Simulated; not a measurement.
# Cl8As2, PBE: a self-consistent calculation at fixed positions

Program: an electronic-structure code (development build), plane waves with its own PAW datasets. The cell is disordered. It was generated, and needn't be a real material.

## Input

Lengths are in Å, energies in eV and positions fractional. Keys for the starting density, mixing and convergence are left out.

```yaml
crystal:
  lattice:
    - [6.069424, -0.372765, -1.272461]
    - [0.384055, 6.904803, 1.096176]
    - [-1.48737, -0.113299, 6.700964]
  atoms:
    - { symbol: Cl, position: [0.198581, 0.879516, 0.619979] }
    - { symbol: Cl, position: [0.343684, 0.160307, 0.216514] }
    - { symbol: Cl, position: [0.672955, 0.821593, 0.46173] }
    - { symbol: Cl, position: [0.652602, 0.74052, 0.982173] }
    - { symbol: Cl, position: [0.394163, 0.272021, 0.638597] }
    - { symbol: Cl, position: [0.220357, 0.501591, 0.880596] }
    - { symbol: Cl, position: [0.803543, 0.329411, 0.047948] }
    - { symbol: Cl, position: [0.933779, 0.034735, 0.839929] }
    - { symbol: As, position: [0.789495, 0.387545, 0.482681] }
    - { symbol: As, position: [0.1846, 0.619822, 0.2846] }
kpoints:
  mp_grid: { grid: [3, 3, 3], shift: [0.5, 0.0, 0.5] }
magnetization:
  spin_polarized: false
scf:
  occupations: { method: fermi_dirac }
  lower_state_search: "off"
hamiltonian:
  pseudopotentials: { kind: paw }
  xc: pbe
basis:
  ecutwfc: 420
```

## Result

- Free energy: -18342.7641 eV per cell, -1834.2764 eV per atom (its zero depends on the PAW datasets)
- Energy extrapolated to zero smearing: -18342.5741 eV per cell
- Valence electrons: 86
- k-points at the start of the run: 14
- Spin: not polarised

Electrons near each atom are the smooth valence density's integral over a sphere (radii in Å: Cl 1.28, As 1.40). The spheres may overlap, only waves up to 11 Å⁻¹ are summed, and the values aren't ionic charges.

| Atom | Electrons |
|---|---|
| Cl 1 | 5.94 |
| Cl 2 | 5.95 |
| Cl 3 | 5.94 |
| Cl 4 | 5.94 |
| Cl 5 | 5.95 |
| Cl 6 | 5.95 |
| Cl 7 | 5.95 |
| Cl 8 | 5.93 |
| As 9 | 13.13 |
| As 10 | 13.14 |

Long-wave Fourier components of the smooth valence density, as its integral over the cell times exp(-iG·r), in electrons:

| h k l | d, Å | Re | Im |
|---|---|---|---|
| 0 1 0 | 6.946 | -13.9 | -1.55 |
| 0 0 1 | 6.215 | -9.42 | -4.94 |
| 1 0 0 | 5.664 | 4.58 | -1.15 |
| 1 0 -1 | 5.439 | 5.50 | -2.90 |
| 0 1 1 | 4.935 | 7.76 | 11.4 |
| 1 -1 -1 | 4.484 | 10.0 | -1.41 |
| 1 1 0 | 4.422 | 4.36 | 1.53 |
| 0 1 -1 | 4.378 | -0.99 | -8.06 |
| 1 -1 0 | 4.358 | -11.5 | -1.00 |
| 1 1 -1 | 4.106 | -5.80 | 0.06 |
| 1 0 1 | 3.528 | -3.58 | -3.09 |
| 0 2 0 | 3.473 | -4.25 | 5.74 |
| 1 0 -2 | 3.367 | 0.38 | 23.1 |
| 1 1 1 | 3.249 | 0.81 | 7.78 |

This state isn't known to be the ground state.
